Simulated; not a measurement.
# Hf4, PBEsol with spin-orbit coupling: a self-consistent calculation at fixed positions

Program: an electronic-structure code (development build), plane waves with its own PAW datasets. The cell is strained, with displaced atoms. It was generated, and needn't be a real material.

## Input

Lengths are in Å, energies in eV and positions fractional. Keys for the starting density, mixing and convergence are left out.

```yaml
crystal:
  lattice:
    - [4.677077, 2.714828, -0.017903]
    - [-1.560103, 2.716695, 0.029198]
    - [-0.037261, 0.031831, 4.973561]
  atoms:
    - { symbol: Hf, position: [0.170277, 0.505266, 0.231524] }
    - { symbol: Hf, position: [0.668383, 0.998176, 0.260751] }
    - { symbol: Hf, position: [0.334297, 0.000791, 0.740878] }
    - { symbol: Hf, position: [0.846457, 0.525999, 0.754745] }
kpoints:
  mp_grid: { grid: [4, 6, 4], shift: [0.0, 0.0, 0.0] }
magnetization:
  noncollinear: true
  spin_orbit: true
scf:
  occupations: { method: fermi_dirac }
hamiltonian:
  pseudopotentials: { kind: paw_fr }
  xc: pbesol
basis:
  ecutwfc: 420
```

## Result

- Free energy: -62464.9491 eV per cell, -15616.2373 eV per atom (its zero depends on the PAW datasets)
- Energy extrapolated to zero smearing: -62464.8891 eV per cell
- Valence electrons: 104
- k-points at the start of the run: 52
- Spin: spinor wavefunctions, with every site's spin moment under 0.01 μB

Electrons near each atom are the smooth valence density's integral over a sphere (radii in Å: Hf 1.40). The spheres may overlap, only waves up to 11 Å⁻¹ are summed, and the values aren't ionic charges.

| Atom | Electrons |
|---|---|
| Hf 1 | 24.13 |
| Hf 2 | 24.10 |
| Hf 3 | 24.12 |
| Hf 4 | 24.13 |

Long-wave Fourier components of the smooth valence density, as its integral over the cell times exp(-iG·r), in electrons:

| h k l | d, Å | Re | Im |
|---|---|---|---|
| 1 0 0 | 5.408 | 1.23 | -1.07 |
| 0 0 1 | 4.973 | 0.46 | 0.15 |
| 1 0 -1 | 3.673 | 1.90 | -3.23 |
| 1 0 1 | 3.648 | 3.38 | -0.18 |
| 0 1 0 | 3.132 | 0.23 | 3.62 |
| 1 1 0 | 2.716 | -35.0 | 2.91 |
| 1 -1 0 | 2.705 | -31.0 | -0.51 |
| 2 0 0 | 2.704 | -30.7 | 1.80 |
| 0 1 1 | 2.673 | -6.13 | 0.25 |
| 0 1 -1 | 2.628 | -2.49 | 0.01 |
| 0 0 2 | 2.486 | -59.6 | -2.26 |
| 1 1 1 | 2.397 | 48.3 | -2.67 |
| 1 -1 -1 | 2.396 | -51.1 | 0.09 |
| 2 0 -1 | 2.382 | 50.5 | -3.98 |

This state isn't known to be the ground state.
